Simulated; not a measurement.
# F5Au, r2SCAN with spin-orbit coupling: a self-consistent calculation at fixed positions

Program: an electronic-structure code (development build), plane waves with its own PAW datasets. The cell is a known structure type with other elements put in, then strained and with its atoms displaced. It was generated, and needn't be a real material.

## Input

Lengths are in Å, energies in eV and positions fractional. Keys for the starting density, mixing and convergence are left out.

```yaml
crystal:
  lattice:
    - [-0.015281, 3.152577, 3.162409]
    - [3.102363, -0.005778, 3.152906]
    - [3.084287, 3.124998, 0.012298]
  atoms:
    - { symbol: F, position: [0.612656, 0.639524, 0.612263] }
    - { symbol: F, position: [0.144085, 0.614426, 0.637138] }
    - { symbol: F, position: [0.638486, 0.636926, 0.106754] }
    - { symbol: F, position: [0.597327, 0.10482, 0.654311] }
    - { symbol: Au, position: [0.980969, 0.997092, 0.003616] }
    - { symbol: F, position: [0.23534, 0.265891, 0.24147] }
kpoints:
  mp_grid: { grid: [5, 5, 5], shift: [0.5, 0.5, 0.5] }
magnetization:
  noncollinear: true
  spin_orbit: true
scf:
  occupations: { method: fermi_dirac }
hamiltonian:
  pseudopotentials: { kind: paw_fr }
  xc: r2scan
basis:
  ecutwfc: 500
```

## Result

- Free energy: -17170.8444 eV per cell, -2861.8074 eV per atom (its zero depends on the PAW datasets)
- Energy extrapolated to zero smearing: -17170.6736 eV per cell
- Valence electrons: 54
- k-points at the start of the run: 63
- Spin: spinor wavefunctions, with every site's spin moment under 0.01 μB

Electrons near each atom are the smooth valence density's integral over a sphere (radii in Å: F 0.96, Au 1.40). The spheres may overlap, only waves up to 11 Å⁻¹ are summed, and the values aren't ionic charges.

| Atom | Electrons |
|---|---|
| F 1 | 6.48 |
| F 2 | 6.47 |
| F 3 | 6.48 |
| F 4 | 6.48 |
| Au 5 | 17.06 |
| F 6 | 6.52 |

Long-wave Fourier components of the smooth valence density, as the integral over the cell of the density times exp(-iG·r), in electrons:

| h k l | d, Å | Re | Im |
|---|---|---|---|
| 1 0 0 | 3.636 | 4.33 | 2.68 |
| 0 1 0 | 3.621 | 5.31 | 3.50 |
| 1 1 1 | 3.612 | 4.15 | -0.23 |
| 0 0 1 | 3.593 | 6.50 | 3.14 |
| 1 1 0 | 3.151 | 4.05 | 1.51 |
| 1 0 1 | 3.142 | 8.10 | 0.31 |
| 0 1 1 | 3.101 | 6.31 | 0.18 |
| 2 1 1 | 2.233 | 12.4 | 3.70 |
| 1 -1 0 | 2.219 | 12.5 | 2.95 |
| 0 1 -1 | 2.217 | 12.8 | -0.96 |
| 1 2 1 | 2.211 | 12.6 | -0.83 |
| 1 0 -1 | 2.209 | 12.3 | 3.88 |
| 1 1 2 | 2.195 | 12.4 | -0.89 |
| 2 1 0 | 1.902 | 13.6 | 8.70 |

A later search on this cell and these settings reached a state 148 meV per atom lower, so the state above isn't the ground state.
